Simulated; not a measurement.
# BiRh2, r2SCAN: a self-consistent calculation at fixed positions

Program: an electronic-structure code (development build), plane waves with its own PAW datasets. The cell is a known structure type with other elements put in, at an estimated volume. It was generated, and needn't be a real material.

## Input

Lengths are in Å, energies in eV and positions fractional. Keys for the starting density, mixing and convergence are left out.

```yaml
crystal:
  lattice:
    - [0.0, 3.061524, 3.061524]
    - [3.061524, 0.0, 3.061524]
    - [3.061524, 3.061524, 0.0]
  atoms:
    - { symbol: Bi, position: [0.0, 0.0, 0.0] }
    - { symbol: Rh, position: [0.25, 0.25, 0.25] }
    - { symbol: Rh, position: [0.75, 0.75, 0.75] }
kpoints:
  mp_grid: { grid: [5, 5, 5], shift: [0.0, 0.0, 0.0] }
magnetization:
  spin_polarized: false
scf:
  occupations: { method: fermi_dirac, width: 0.0269 }
  lower_state_search: "off"
hamiltonian:
  pseudopotentials: { kind: paw }
  xc: r2scan
basis:
  ecutwfc: 500
```

## Result

- Free energy: -25241.3172 eV per cell, -8413.7724 eV per atom (its zero depends on the PAW datasets)
- Energy extrapolated to zero smearing: -25241.3137 eV per cell
- Valence electrons: 49
- k-points at the start of the run: 10
- Spin: not polarised

Electrons near each atom are the smooth valence density's integral over a sphere (radii in Å: Bi 1.40, Rh 1.40). The spheres may overlap, only waves up to 11 Å⁻¹ are summed, and the values aren't ionic charges.

| Atom | Electrons |
|---|---|
| Bi 1 | 13.22 |
| Rh 2 | 16.33 |
| Rh 3 | 16.33 |

Long-wave Fourier components of the smooth valence density, as its integral over the cell times exp(-iG·r), in electrons:

| h k l | d, Å | Re | Im |
|---|---|---|---|
| 0 0 1 | 3.535 | 9.18 | 0.00 |
| 0 1 0 | 3.535 | 9.18 | 0.00 |
| 1 0 0 | 3.535 | 9.18 | 0.00 |
| 1 1 1 | 3.535 | 9.18 | 0.00 |
| 0 1 1 | 3.062 | -13.8 | 0.00 |
| 1 0 1 | 3.062 | -13.8 | 0.00 |
| 1 1 0 | 3.062 | -13.8 | 0.00 |
| 1 2 1 | 2.165 | 20.1 | 0.00 |
| 2 1 1 | 2.165 | 20.1 | 0.00 |
| 0 1 -1 | 2.165 | 20.1 | 0.00 |
| 1 0 -1 | 2.165 | 20.1 | 0.00 |
| 1 1 2 | 2.165 | 20.1 | 0.00 |
| 1 -1 0 | 2.165 | 20.1 | 0.00 |
| 0 1 2 | 1.846 | 3.65 | 0.00 |

This state isn't known to be the ground state.
